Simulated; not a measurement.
# Ni2S2TlO2Br2Bi2, r2SCAN: a self-consistent calculation at fixed positions

Program: an electronic-structure code (development build), plane waves with its own PAW datasets. The cell is a stack of two films. It was generated, and needn't be a real material.

## Input

Lengths are in Å, energies in eV and positions fractional. Keys for the starting density, mixing and convergence are left out.

```yaml
crystal:
  lattice:
    - [8.304714, -0.013426, 0.231057]
    - [0.410621, -3.711101, 0.069498]
    - [0.195991, -0.109178, 7.124857]
  atoms:
    - { symbol: Ni, position: [0.402278, 0.784863, 0.307291] }
    - { symbol: Ni, position: [0.257879, 0.436669, 0.075791] }
    - { symbol: S, position: [0.100036, 0.022431, 0.200763] }
    - { symbol: S, position: [0.565264, 0.355066, 0.140023] }
    - { symbol: Tl, position: [0.829945, 0.73744, 0.175294] }
    - { symbol: O, position: [0.569222, 0.035544, 0.582279] }
    - { symbol: O, position: [0.536943, 0.506582, 0.872943] }
    - { symbol: Br, position: [0.197148, 0.511888, 0.558511] }
    - { symbol: Br, position: [0.888921, 0.003218, 0.82998] }
    - { symbol: Bi, position: [0.681795, 0.550005, 0.600396] }
    - { symbol: Bi, position: [0.384834, 0.955841, 0.839202] }
kpoints:
  mp_grid: { grid: [3, 5, 3], shift: [0.5, 0.0, 0.0] }
magnetization:
  spin_polarized: false
scf:
  occupations: { method: fermi_dirac }
  lower_state_search: "off"
hamiltonian:
  pseudopotentials: { kind: paw }
  xc: r2scan
basis:
  ecutwfc: 500
```

## Result

- Free energy: -56501.4535 eV per cell, -5136.4958 eV per atom (its zero depends on the PAW datasets)
- Energy extrapolated to zero smearing: -56501.3296 eV per cell
- Valence electrons: 117
- k-points at the start of the run: 23
- Spin: not polarised

Electrons near each atom are the smooth valence density's integral over a sphere (radii in Å: Ni 1.38, S 1.32, Tl 1.40, O 0.95, Br 1.40, Bi 1.40). The spheres may overlap, only waves up to 11 Å⁻¹ are summed, and the values aren't ionic charges.

| Atom | Electrons |
|---|---|
| Ni 1 | 17.27 |
| Ni 2 | 17.58 |
| S 3 | 5.28 |
| S 4 | 5.31 |
| Tl 5 | 11.31 |
| O 6 | 5.78 |
| O 7 | 5.77 |
| Br 8 | 6.05 |
| Br 9 | 6.16 |
| Bi 10 | 12.96 |
| Bi 11 | 12.89 |

Long-wave Fourier components of the smooth valence density, as its integral over the cell times exp(-iG·r), in electrons:

| h k l | d, Å | Re | Im |
|---|---|---|---|
| 1 0 0 | 8.245 | -29.5 | -12.7 |
| 0 0 1 | 7.114 | 11.8 | -9.78 |
| 1 0 1 | 5.529 | -7.38 | -18.8 |
| 1 0 -1 | 5.254 | 17.2 | -10.0 |
| 2 0 0 | 4.122 | -11.4 | 14.8 |
| 0 1 0 | 3.709 | -9.72 | 18.6 |
| 2 0 1 | 3.649 | 5.97 | 18.2 |
| 0 0 2 | 3.557 | -8.77 | -13.2 |
| 1 1 0 | 3.531 | -2.66 | -6.25 |
| 2 0 -1 | 3.490 | -18.3 | 8.20 |
| 0 1 1 | 3.331 | 7.26 | -2.93 |
| 1 0 2 | 3.329 | 12.4 | -13.1 |
| 1 -1 0 | 3.251 | 4.58 | 9.20 |
| 0 1 -1 | 3.248 | -16.6 | -13.1 |

This state isn't known to be the ground state.
